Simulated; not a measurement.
# NiV2Se4, PBE +U with spin-orbit coupling: a self-consistent calculation at fixed positions

Program: an electronic-structure code (development build), plane waves with its own PAW datasets. The cell is a known structure type with other elements put in, at an estimated volume. It was generated, and needn't be a real material.

## Input

Lengths are in Å, energies in eV and positions fractional. Keys for the starting density, mixing and convergence are left out.

```yaml
crystal:
  lattice:
    - [0.0, 3.593697, 0.0]
    - [6.241684, 0.0, 0.0]
    - [-3.013588, 1.796848, -5.851905]
  atoms:
    - { symbol: Ni, position: [0.5, 0.5, 0.0], spin: 2, spin_axis: [0.0, 1.0, 0.0] }
    - { symbol: V, position: [0.242, 0.7673, 0.516], spin: 2, spin_axis: [0.0, 1.0, 0.0] }
    - { symbol: V, position: [0.758, 0.2327, 0.484], spin: 2, spin_axis: [0.0, 1.0, 0.0] }
    - { symbol: Se, position: [0.87, 0.478, 0.26] }
    - { symbol: Se, position: [0.13, 0.522, 0.74] }
    - { symbol: Se, position: [0.381, 0.942, 0.238] }
    - { symbol: Se, position: [0.619, 0.058, 0.762] }
kpoints:
  mp_grid: { grid: [5, 3, 3], shift: [0.0, 0.5, 0.5] }
magnetization:
  noncollinear: true
  spin_orbit: true
scf:
  occupations: { method: fermi_dirac }
hamiltonian:
  pseudopotentials: { kind: paw_fr }
  xc: pbe
  hubbard:
    projectors: all-electron-ortho-atomic
    sites: [{ species: Ni, l: d, u: 3.78, j: 0.79 }]
basis:
  ecutwfc: 420
```

## Result

- Free energy: -33544.7385 eV per cell, -4792.1055 eV per atom (its zero depends on the PAW datasets)
- Energy extrapolated to zero smearing: -33544.6409 eV per cell
- Valence electrons: 108
- k-points at the start of the run: 45 (the crystal's symmetry wasn't imposed)
- Spin: spinor wavefunctions
- Total spin moment of the cell: about (1.3, 0.2, 1.6) μB

Electrons near each atom are the smooth valence density's integral over a sphere (radii in Å: Ni 1.38, V 1.40, Se 1.40). The spheres may overlap, only waves up to 11 Å⁻¹ are summed, and the values aren't ionic charges. The spin moments are the program's own, under a smooth weight round each atom that overlaps its neighbours', so an atom can show some of a neighbour's spin and they needn't add up to the total.

| Atom | Electrons | Spin moment (x, y, z), μB |
|---|---|---|
| Ni 1 | 17.60 | -0.61, -0.07, -0.81 |
| V 2 | 12.19 | 0.92, 0.11, 1.17 |
| V 3 | 12.19 | 0.92, 0.11, 1.17 |
| Se 4 | 15.18 | -0.05, -0.01, -0.06 |
| Se 5 | 15.18 | -0.05, -0.01, -0.06 |
| Se 6 | 15.14 | -0.05, -0.01, -0.06 |
| Se 7 | 15.14 | -0.05, -0.01, -0.06 |

Eigenvalues of the Hubbard occupation matrices (spin and orbital together):

- Ni 1 3d: 0.42 0.50 0.97 0.97 0.97 0.98 0.98 0.98 0.98 0.99

Long-wave Fourier components of the smooth valence density, as its integral over the cell times exp(-iG·r), in electrons:

| h k l | d, Å | Re | Im |
|---|---|---|---|
| 0 0 1 | 5.852 | -5.59 | 0.00 |
| 0 1 0 | 5.549 | -15.5 | 0.00 |
| 0 1 -1 | 5.465 | -18.9 | 0.00 |
| 1 0 0 | 3.435 | -14.6 | 0.00 |
| 1 0 1 | 3.435 | -14.6 | 0.00 |
| 0 1 1 | 3.336 | -9.77 | 0.00 |
| 0 1 -2 | 3.281 | -15.9 | 0.00 |
| 0 2 -1 | 3.120 | 9.77 | 0.00 |
| 1 1 0 | 3.114 | 8.11 | 0.00 |
| 1 -1 1 | 3.114 | 8.11 | 0.00 |
| 0 0 2 | 2.926 | -13.0 | 0.00 |
| 0 2 0 | 2.775 | 33.0 | 0.00 |
| 1 -1 0 | 2.760 | -37.4 | 0.00 |
| 1 1 1 | 2.760 | -37.4 | 0.00 |

This state isn't known to be the ground state.
